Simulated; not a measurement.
# Mn2Pd2, HSE06: a self-consistent calculation at fixed positions

Program: an electronic-structure code (development build), plane waves with its own PAW datasets. The cell is strained, with displaced atoms. It was generated, and needn't be a real material.

## Input

Lengths are in Å, energies in eV and positions fractional. Keys for the starting density, mixing and convergence are left out.

```yaml
crystal:
  lattice:
    - [2.948202, -0.033144, -3.604397]
    - [-0.026265, 2.922293, 0.005521]
    - [2.932537, -0.019386, 3.591826]
  atoms:
    - { symbol: Mn, position: [0.988716, 0.993331, 0.995289], spin: 4.5 }
    - { symbol: Mn, position: [0.494096, 0.984838, 0.476189], spin: 4.5 }
    - { symbol: Pd, position: [0.989487, 0.488793, 0.491573], spin: 1.0 }
    - { symbol: Pd, position: [0.49799, 0.490256, 0.976543], spin: 1.0 }
kpoints:
  mp_grid: { grid: [2, 4, 2], shift: [0, 0, 0] }
magnetization:
  spin_polarized: true
scf:
  occupations: { method: fermi_dirac }
hamiltonian:
  pseudopotentials: { kind: paw }
  xc: hse06
basis:
  ecutwfc: 420
```

## Result

The hybrid ran on the mesh above. Its free energy and density were then corrected to a 4×6×4 mesh, by adding the change that a PBE run showed between the two meshes.

- Free energy: -21749.3853 eV per cell, -5437.3463 eV per atom (its zero depends on the PAW datasets)
- Valence electrons: 66
- k-points at the start of the run: 12
- Spin: collinear
- Total spin moment of the cell: about 9.1 μB

Electrons near each atom are the smooth valence density's integral over a sphere (radii in Å: Mn 1.40, Pd 1.40). The spheres may overlap, only waves up to 11 Å⁻¹ are summed, and the values aren't ionic charges. The spin moments are the program's own, from other spheres that don't overlap.

| Atom | Electrons | Spin moment, μB |
|---|---|---|
| Mn 1 | 14.10 | 4.38 |
| Mn 2 | 14.10 | 4.39 |
| Pd 3 | 17.42 | 0.30 |
| Pd 4 | 17.42 | 0.30 |

Long-wave Fourier components of the smooth valence density, as its integral over the cell times exp(-iG·r), in electrons:

| h k l | d, Å | Re | Im |
|---|---|---|---|
| 1 0 0 | 4.563 | -0.05 | 1.22 |
| 0 0 1 | 4.544 | -0.01 | -0.10 |
| 1 0 -1 | 3.598 | -3.70 | 0.80 |
| 1 0 1 | 2.940 | -2.64 | -0.29 |
| 0 1 0 | 2.922 | -2.58 | -0.11 |
| 1 -1 0 | 2.479 | 0.00 | 0.36 |
| 0 1 -1 | 2.471 | 0.05 | 1.60 |
| 0 1 1 | 2.445 | 0.38 | -2.33 |
| 1 1 0 | 2.443 | 0.08 | -0.77 |
| 2 0 0 | 2.281 | 34.4 | 3.21 |
| 1 -1 -1 | 2.272 | 34.1 | -3.96 |
| 0 0 2 | 2.272 | 33.6 | 6.47 |
| 1 1 -1 | 2.264 | 34.2 | 0.64 |
| 2 0 -1 | 2.224 | -0.07 | -0.16 |

This state isn't known to be the ground state.
